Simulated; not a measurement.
# Pd2Cr4O8, PBE +U: a self-consistent calculation at fixed positions

Program: an electronic-structure code (development build), plane waves with its own PAW datasets. The cell is a known structure type with other elements put in, at an estimated volume. It was generated, and needn't be a real material.

## Input

Lengths are in Å, energies in eV and positions fractional. Keys for the starting density, mixing and convergence are left out.

```yaml
crystal:
  lattice:
    - [0.0, 4.12059516, 4.12059516]
    - [4.12059516, 0.0, 4.12059516]
    - [4.12059516, 4.12059516, 0.0]
  atoms:
    - { symbol: Pd, position: [0.125, 0.125, 0.125] }
    - { symbol: Pd, position: [0.875, 0.875, 0.875] }
    - { symbol: Cr, position: [0.5, 0.5, 0.5] }
    - { symbol: Cr, position: [0.0, 0.5, 0.5] }
    - { symbol: Cr, position: [0.5, 0.5, 0.0] }
    - { symbol: Cr, position: [0.5, 0.0, 0.5] }
    - { symbol: O, position: [0.2606, 0.2606, 0.2606] }
    - { symbol: O, position: [0.2818, 0.7394, 0.7394] }
    - { symbol: O, position: [0.2606, 0.2606, 0.7182] }
    - { symbol: O, position: [0.7394, 0.2818, 0.7394] }
    - { symbol: O, position: [0.7182, 0.2606, 0.2606] }
    - { symbol: O, position: [0.7394, 0.7394, 0.7394] }
    - { symbol: O, position: [0.2606, 0.7182, 0.2606] }
    - { symbol: O, position: [0.7394, 0.7394, 0.2818] }
kpoints:
  mp_grid: { grid: [4, 4, 4], shift: [0.0, 0.0, 0.0] }
magnetization:
  spin_polarized: true
scf:
  occupations: { method: fermi_dirac }
hamiltonian:
  pseudopotentials: { kind: paw }
  xc: pbe
  hubbard:
    projectors: all-electron-ortho-atomic
    sites:
      - { species: Cr, l: d, u: 3.69, j: 0.93 }
      - { species: Pd, l: d, u: 2.4, j: 0.97 }
basis:
  ecutwfc: 420
```

## Result

- Free energy: -31986.2746 eV per cell, -2284.7339 eV per atom (its zero depends on the PAW datasets)
- Energy extrapolated to zero smearing: -31986.1821 eV per cell
- Valence electrons: 140
- k-points at the start of the run: 8
- Spin: collinear
- Total spin moment of the cell: about 8.0 μB

Electrons near each atom are the smooth valence density's integral over a sphere (radii in Å: Pd 1.40, Cr 1.40, O 0.95). The spheres may overlap, only waves up to 11 Å⁻¹ are summed, and the values aren't ionic charges. The spin moments are the program's own, from other spheres that don't overlap.

| Atom | Electrons | Spin moment, μB |
|---|---|---|
| Pd 1 | 17.93 | -0.92 |
| Pd 2 | 17.93 | -0.92 |
| Cr 3 | 14.26 | 2.30 |
| Cr 4 | 14.26 | 2.30 |
| Cr 5 | 14.26 | 2.30 |
| Cr 6 | 14.26 | 2.30 |
| O 7 | 5.82 | -0.10 |
| O 8 | 5.82 | -0.10 |
| O 9 | 5.82 | -0.10 |
| O 10 | 5.82 | -0.10 |
| O 11 | 5.82 | -0.10 |
| O 12 | 5.82 | -0.10 |
| O 13 | 5.82 | -0.10 |
| O 14 | 5.82 | -0.10 |

Long-wave Fourier components of the smooth valence density, as its integral over the cell times exp(-iG·r), in electrons:

| h k l | d, Å | Re | Im |
|---|---|---|---|
| 0 0 1 | 4.758 | -6.41 | 0.00 |
| 0 1 0 | 4.758 | -6.41 | 0.00 |
| 1 0 0 | 4.758 | -6.41 | 0.00 |
| 1 1 1 | 4.758 | 6.41 | 0.00 |
| 0 1 -1 | 2.914 | 23.2 | 0.00 |
| 1 0 -1 | 2.914 | 23.2 | 0.00 |
| 1 1 2 | 2.914 | -23.2 | 0.00 |
| 1 2 1 | 2.914 | -23.2 | 0.00 |
| 1 -1 0 | 2.914 | 23.2 | 0.00 |
| 2 1 1 | 2.914 | -23.2 | 0.00 |
| 0 1 2 | 2.485 | -29.0 | 0.00 |
| 0 2 1 | 2.485 | -29.0 | 0.00 |
| 1 0 2 | 2.485 | -29.0 | 0.00 |
| 1 1 -1 | 2.485 | 29.0 | 0.00 |

This state isn't known to be the ground state.
